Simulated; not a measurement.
# Sb4Os2, PBE: a self-consistent calculation at fixed positions

Program: an electronic-structure code (development build), plane waves with its own PAW datasets. The cell is a known structure type with other elements put in, then strained and with its atoms displaced. It was generated, and needn't be a real material.

## Input

Lengths are in Å, energies in eV and positions fractional. Keys for the starting density, mixing and convergence are left out.

```yaml
crystal:
  lattice:
    - [-3.218978, 3.289808, 2.824693]
    - [3.21825, -3.314472, 2.851555]
    - [3.114285, 3.209778, -2.852372]
  atoms:
    - { symbol: Sb, position: [0.709706, 0.203257, 0.847777] }
    - { symbol: Sb, position: [0.196077, 0.366585, 0.491638] }
    - { symbol: Sb, position: [0.301268, 0.842761, 0.153279] }
    - { symbol: Sb, position: [0.824924, 0.692454, 0.484732] }
    - { symbol: Os, position: [0.226397, 0.219312, 0.992695] }
    - { symbol: Os, position: [0.762504, 0.755625, 0.006508] }
kpoints:
  mp_grid: { grid: [4, 4, 4], shift: [0.5, 0.0, 0.5] }
magnetization:
  spin_polarized: false
scf:
  occupations: { method: fermi_dirac }
  lower_state_search: "off"
hamiltonian:
  pseudopotentials: { kind: paw }
  xc: pbe
basis:
  ecutwfc: 420
```

## Result

- Free energy: -48703.7545 eV per cell, -8117.2924 eV per atom (its zero depends on the PAW datasets)
- Energy extrapolated to zero smearing: -48703.7050 eV per cell
- Valence electrons: 92
- k-points at the start of the run: 32
- Spin: not polarised

Electrons near each atom are the smooth valence density's integral over a sphere (radii in Å: Sb 1.40, Os 1.40). The spheres may overlap, only waves up to 11 Å⁻¹ are summed, and the values aren't ionic charges.

| Atom | Electrons |
|---|---|
| Sb 1 | 13.24 |
| Sb 2 | 13.26 |
| Sb 3 | 13.29 |
| Sb 4 | 13.31 |
| Os 5 | 15.18 |
| Os 6 | 15.15 |

Long-wave Fourier components of the smooth valence density, as its integral over the cell times exp(-iG·r), in electrons:

| h k l | d, Å | Re | Im |
|---|---|---|---|
| 1 -1 0 | 4.610 | 15.5 | -2.04 |
| 0 0 1 | 4.462 | 14.8 | -1.69 |
| 0 1 -1 | 4.293 | 1.52 | -1.18 |
| 1 0 0 | 4.256 | 5.18 | -0.27 |
| 1 0 -1 | 4.227 | 6.40 | 0.89 |
| 0 1 0 | 4.225 | 0.71 | 1.00 |
| 1 -1 1 | 3.248 | -4.20 | -4.42 |
| 1 -1 -1 | 3.165 | 0.73 | -2.30 |
| 1 1 -1 | 2.838 | 15.2 | -10.2 |
| 1 -2 1 | 2.611 | 21.1 | 7.02 |
| 2 -1 0 | 2.595 | 19.2 | 0.96 |
| 1 -2 0 | 2.574 | -21.3 | -6.99 |
| 2 -1 -1 | 2.567 | -25.2 | -0.60 |
| 0 1 -2 | 2.557 | -21.7 | 4.53 |

This state isn't known to be the ground state.
